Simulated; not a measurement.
# Zn3NAg, a composed functional: a self-consistent calculation at fixed positions

Program: an electronic-structure code (development build), plane waves with its own PAW datasets. The cell is a crystal's, with a point defect. It was generated, and needn't be a real material.

## Input

Lengths are in Å, energies in eV and positions fractional. Keys for the starting density, mixing and convergence are left out.

```yaml
crystal:
  lattice:
    - [4.019952, -0.004374, -0.000895]
    - [-0.004374, 4.013425, 0.004006]
    - [-0.000895, 0.004006, 4.022]
  atoms:
    - { symbol: Zn, position: [0.996148, 0.970099, 0.993376] }
    - { symbol: "N", position: [0.477297, 0.501922, 0.490448] }
    - { symbol: Zn, position: [0.993247, 0.502422, 0.490894] }
    - { symbol: Zn, position: [0.513887, 0.957208, 0.550724] }
    - { symbol: Ag, position: [0.454308, 0.495127, 0.977467] }
kpoints:
  mp_grid: { grid: [3, 3, 3], shift: [0, 0, 0] }
magnetization:
  spin_polarized: false
scf:
  occupations: { method: gaussian, width: 0.1804 }
hamiltonian:
  pseudopotentials: { kind: paw }
  xc: { preset: r2scan0, exx: 0.337 }
basis:
  ecutwfc: 500
```

## Result

The hybrid ran on the mesh above. Its free energy and density were then corrected to a 5×5×5 mesh, by adding the change that an r2SCAN run showed between the two meshes.

- Free energy: -17954.9794 eV per cell, -3590.9959 eV per atom (its zero depends on the PAW datasets)
- Valence electrons: 60
- k-points at the start of the run: 14
- Spin: not polarised

Electrons near each atom are the smooth valence density's integral over a sphere (radii in Å: Zn 1.40, N 1.02, Ag 1.40). The spheres may overlap, only waves up to 11 Å⁻¹ are summed, and the values aren't ionic charges.

| Atom | Electrons |
|---|---|
| Zn 1 | 11.26 |
| N 2 | 5.13 |
| Zn 3 | 11.58 |
| Zn 4 | 11.72 |
| Ag 5 | 18.63 |

Long-wave Fourier components of the smooth valence density, as its integral over the cell times exp(-iG·r), in electrons:

| h k l | d, Å | Re | Im |
|---|---|---|---|
| 0 0 1 | 4.022 | 1.62 | 4.75 |
| 1 0 0 | 4.020 | -8.59 | -3.30 |
| 0 1 0 | 4.013 | -9.78 | 4.12 |
| 1 0 -1 | 2.844 | -0.77 | 0.37 |
| 0 1 1 | 2.844 | -0.70 | 0.72 |
| 1 -1 0 | 2.843 | 7.23 | 4.66 |
| 1 0 1 | 2.843 | -0.30 | -7.94 |
| 0 1 -1 | 2.838 | 0.68 | -2.88 |
| 1 1 0 | 2.837 | 6.54 | 4.27 |
| 1 -1 -1 | 2.324 | 28.8 | -0.83 |
| 1 -1 1 | 2.320 | 26.5 | -1.24 |
| 1 1 1 | 2.320 | 27.6 | 5.36 |
| 1 1 -1 | 2.317 | 27.8 | 6.04 |
| 0 0 2 | 2.011 | 28.4 | 0.09 |

This state isn't known to be the ground state.
